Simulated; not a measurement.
# Cs2Pr2Cd2Te6, a composed functional: a self-consistent calculation at fixed positions

Program: an electronic-structure code (development build), plane waves with its own PAW datasets. The cell is a slab in vacuum. It was generated, and needn't be a real material.

## Input

Lengths are in Å, energies in eV and positions fractional. Keys for the starting density, mixing and convergence are left out.

```yaml
crystal:
  lattice:
    - [9.013319, 0.0, 0.0]
    - [1.072519, -4.37347, 0.0]
    - [0.0, 0.0, 21.160203]
  atoms:
    - { symbol: Cs, position: [0.513418, 0.230964, 0.059538] }
    - { symbol: Cs, position: [0.527712, 0.796896, 0.344332] }
    - { symbol: Pr, position: [0.0351, 0.007475, 0.489557] }
    - { symbol: Pr, position: [0.016178, 0.016962, 0.198438] }
    - { symbol: Cd, position: [0.123114, 0.476528, 0.343203] }
    - { symbol: Cd, position: [0.920406, 0.533737, 0.054385] }
    - { symbol: Te, position: [0.864413, 0.133389, 0.349356] }
    - { symbol: Te, position: [0.130654, 0.90349, 0.061155] }
    - { symbol: Te, position: [0.285269, 0.460395, 0.459648] }
    - { symbol: Te, position: [0.738543, 0.706912, 0.179808] }
    - { symbol: Te, position: [0.813462, 0.578139, 0.522876] }
    - { symbol: Te, position: [0.266552, 0.440982, 0.22587] }
kpoints:
  mp_grid: { grid: [2, 4, 1], shift: [0.5, 0.5, 0.0] }
magnetization:
  spin_polarized: false
scf:
  occupations: { method: gaussian, width: 0.0356 }
  lower_state_search: "off"
hamiltonian:
  pseudopotentials: { kind: paw }
  xc:
    exchange: { pbe: { weight: 1.0, kappa: 0.608, mu: 0.2674 } }
    correlation: pbe
basis:
  ecutwfc: 420
```

## Result

- Free energy: -84029.5042 eV per cell, -7002.4587 eV per atom (its zero depends on the PAW datasets)
- Energy extrapolated to zero smearing: -84029.4712 eV per cell
- Valence electrons: 180
- k-points at the start of the run: 4
- Spin: not polarised

Electrons near each atom are the smooth valence density's integral over a sphere (radii in Å: Cs 1.40, Pr 1.40, Cd 1.40, Te 1.40). The spheres may overlap, only waves up to 11 Å⁻¹ are summed, and the values aren't ionic charges.

| Atom | Electrons |
|---|---|
| Cs 1 | 6.67 |
| Cs 2 | 6.68 |
| Pr 3 | 10.37 |
| Pr 4 | 10.34 |
| Cd 5 | 18.65 |
| Cd 6 | 18.63 |
| Te 7 | 14.08 |
| Te 8 | 14.13 |
| Te 9 | 14.15 |
| Te 10 | 14.09 |
| Te 11 | 14.12 |
| Te 12 | 14.16 |

Long-wave Fourier components of the smooth valence density, as its integral over the cell times exp(-iG·r), in electrons:

| h k l | d, Å | Re | Im |
|---|---|---|---|
| 0 0 1 | 21.160 | -14.1 | -96.8 |
| 0 0 2 | 10.580 | 22.4 | -7.57 |
| 1 0 0 | 8.754 | 57.5 | -6.09 |
| 1 0 1 | 8.089 | -11.1 | -21.2 |
| 1 0 -1 | 8.089 | 8.13 | 32.2 |
| 0 0 3 | 7.053 | -6.21 | -27.9 |
| 1 0 2 | 6.745 | 31.6 | 0.06 |
| 1 0 -2 | 6.745 | -0.71 | 8.66 |
| 1 0 3 | 5.492 | -0.15 | -20.1 |
| 1 0 -3 | 5.492 | 11.4 | 6.59 |
| 0 0 4 | 5.290 | 15.6 | -24.4 |
| 1 0 4 | 4.528 | 13.9 | -33.4 |
| 1 0 -4 | 4.528 | -6.01 | 12.9 |
| 2 0 0 | 4.377 | -11.5 | 4.44 |

This state isn't known to be the ground state.
